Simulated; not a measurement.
# La3GaBr3, a composed functional: a self-consistent calculation at fixed positions

Program: an electronic-structure code (development build), plane waves with its own PAW datasets. The cell is a known structure type with other elements put in, at an estimated volume. It was generated, and needn't be a real material.

## Input

Lengths are in Å, energies in eV and positions fractional. Keys for the starting density, mixing and convergence are left out.

```yaml
crystal:
  lattice:
    - [6.092708, 0.0, 0.0]
    - [0.0, 6.092708, 0.0]
    - [0.0, 0.0, 6.092708]
  atoms:
    - { symbol: La, position: [0.5, 0.5, 0.0] }
    - { symbol: La, position: [0.0, 0.5, 0.5] }
    - { symbol: La, position: [0.5, 0.0, 0.5] }
    - { symbol: Ga, position: [0.5, 0.5, 0.5] }
    - { symbol: Br, position: [0.5, 0.0, 0.0] }
    - { symbol: Br, position: [0.0, 0.5, 0.0] }
    - { symbol: Br, position: [0.0, 0.0, 0.5] }
kpoints:
  mp_grid: { grid: [2, 2, 2], shift: [0, 0, 0] }
magnetization:
  spin_polarized: false
scf:
  occupations: { method: fermi_dirac }
hamiltonian:
  pseudopotentials: { kind: paw }
  xc: { exchange: pbesol, correlation: pbesol, exx: { coeff: 0.422 } }
basis:
  ecutwfc: 420
```

## Result

The hybrid ran on the mesh above. Its free energy and density were then corrected to a 3×3×3 mesh, by adding the change that a PBEsol run showed between the two meshes.

- Free energy: -30687.6845 eV per cell, -4383.9549 eV per atom (its zero depends on the PAW datasets)
- Valence electrons: 67
- k-points at the start of the run: 4
- Spin: not polarised

Electrons near each atom are the smooth valence density's integral over a sphere (radii in Å: La 1.40, Ga 1.40, Br 1.40). The spheres may overlap, only waves up to 11 Å⁻¹ are summed, and the values aren't ionic charges.

| Atom | Electrons |
|---|---|
| La 1 | 8.13 |
| La 2 | 8.13 |
| La 3 | 8.13 |
| Ga 4 | 12.14 |
| Br 5 | 6.18 |
| Br 6 | 6.18 |
| Br 7 | 6.18 |

Long-wave Fourier components of the smooth valence density, as its integral over the cell times exp(-iG·r), in electrons:

| h k l | d, Å | Re | Im |
|---|---|---|---|
| 0 0 1 | 6.093 | -14.6 | 0.00 |
| 0 1 0 | 6.093 | -14.6 | 0.00 |
| 1 0 0 | 6.093 | -14.6 | 0.00 |
| 0 1 1 | 4.308 | 0.14 | 0.00 |
| 0 1 -1 | 4.308 | 0.14 | 0.00 |
| 1 0 1 | 4.308 | 0.14 | 0.00 |
| 1 0 -1 | 4.308 | 0.14 | 0.00 |
| 1 1 0 | 4.308 | 0.14 | 0.00 |
| 1 -1 0 | 4.308 | 0.14 | 0.00 |
| 1 1 1 | 3.518 | -5.94 | 0.00 |
| 1 1 -1 | 3.518 | -5.94 | 0.00 |
| 1 -1 1 | 3.518 | -5.94 | 0.00 |
| 1 -1 -1 | 3.518 | -5.94 | 0.00 |
| 0 0 2 | 3.046 | 30.0 | 0.00 |

This state isn't known to be the ground state.
